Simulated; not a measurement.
# In2PBe6H2, r2SCAN: a self-consistent calculation at fixed positions

Program: an electronic-structure code (development build), plane waves with its own PAW datasets. The cell is a crystal's, with a point defect. It was generated, and needn't be a real material.

## Input

Lengths are in Å, energies in eV and positions fractional. Keys for the starting density, mixing and convergence are left out.

```yaml
crystal:
  lattice:
    - [4.720608, -0.000631, 4.002596]
    - [3.598835, -6.15693, -0.024691]
    - [2.395736, -0.045975, -3.959366]
  atoms:
    - { symbol: In, position: [0.732045, 0.273391, 0.852815] }
    - { symbol: In, position: [0.030409, 0.742275, 0.57124] }
    - { symbol: P, position: [0.361447, 0.269697, 0.242696] }
    - { symbol: Be, position: [0.557508, 0.191685, 0.151286] }
    - { symbol: Be, position: [0.704062, 0.845528, 0.83464] }
    - { symbol: Be, position: [0.108382, 0.438712, 0.987901] }
    - { symbol: Be, position: [0.558495, 0.583748, 0.894135] }
    - { symbol: Be, position: [0.428952, 0.353409, 0.511184] }
    - { symbol: Be, position: [0.795413, 0.630078, 0.372526] }
    - { symbol: H, position: [0.246793, 0.14515, 0.376152] }
    - { symbol: H, position: [0.378588, 0.880982, 0.029922] }
kpoints:
  mp_grid: { grid: [4, 3, 4], shift: [0.5, 0.5, 0.0] }
magnetization:
  spin_polarized: false
scf:
  occupations: { method: fermi_dirac }
  lower_state_search: "off"
hamiltonian:
  pseudopotentials: { kind: paw }
  xc: r2scan
basis:
  ecutwfc: 500
```

## Result

- Free energy: -12548.5053 eV per cell, -1140.7732 eV per atom (its zero depends on the PAW datasets)
- Energy extrapolated to zero smearing: -12548.4547 eV per cell
- Valence electrons: 45
- k-points at the start of the run: 24
- Spin: not polarised

Electrons near each atom are the smooth valence density's integral over a sphere (radii in Å: In 1.40, P 1.39, Be 1.31, H 0.66). The spheres may overlap, only waves up to 11 Å⁻¹ are summed, and the values aren't ionic charges.

| Atom | Electrons |
|---|---|
| In 1 | 11.94 |
| In 2 | 11.64 |
| P 3 | 6.27 |
| Be 4 | 3.56 |
| Be 5 | 1.41 |
| Be 6 | 2.56 |
| Be 7 | 1.64 |
| Be 8 | 2.87 |
| Be 9 | 1.64 |
| H 10 | 0.72 |
| H 11 | 0.49 |

Long-wave Fourier components of the smooth valence density, as its integral over the cell times exp(-iG·r), in electrons:

| h k l | d, Å | Re | Im |
|---|---|---|---|
| 0 1 0 | 6.133 | -4.61 | -4.12 |
| 1 1 0 | 5.477 | 6.36 | 13.6 |
| 1 0 0 | 5.462 | 3.57 | 6.41 |
| 0 1 1 | 4.310 | -1.55 | -15.0 |
| 0 0 1 | 4.253 | -1.19 | 8.01 |
| 1 0 -1 | 3.974 | -0.04 | 2.16 |
| 1 1 1 | 3.409 | 2.37 | 1.32 |
| 1 2 0 | 3.404 | -5.98 | -6.86 |
| 1 -1 0 | 3.393 | -6.94 | -12.5 |
| 1 -1 -1 | 3.358 | -7.08 | 15.9 |
| 1 1 -1 | 3.312 | 5.19 | -17.0 |
| 0 2 1 | 3.078 | 0.88 | -3.53 |
| 0 2 0 | 3.066 | -17.5 | 2.14 |
| 2 1 0 | 3.055 | 2.41 | 14.8 |

This state isn't known to be the ground state.
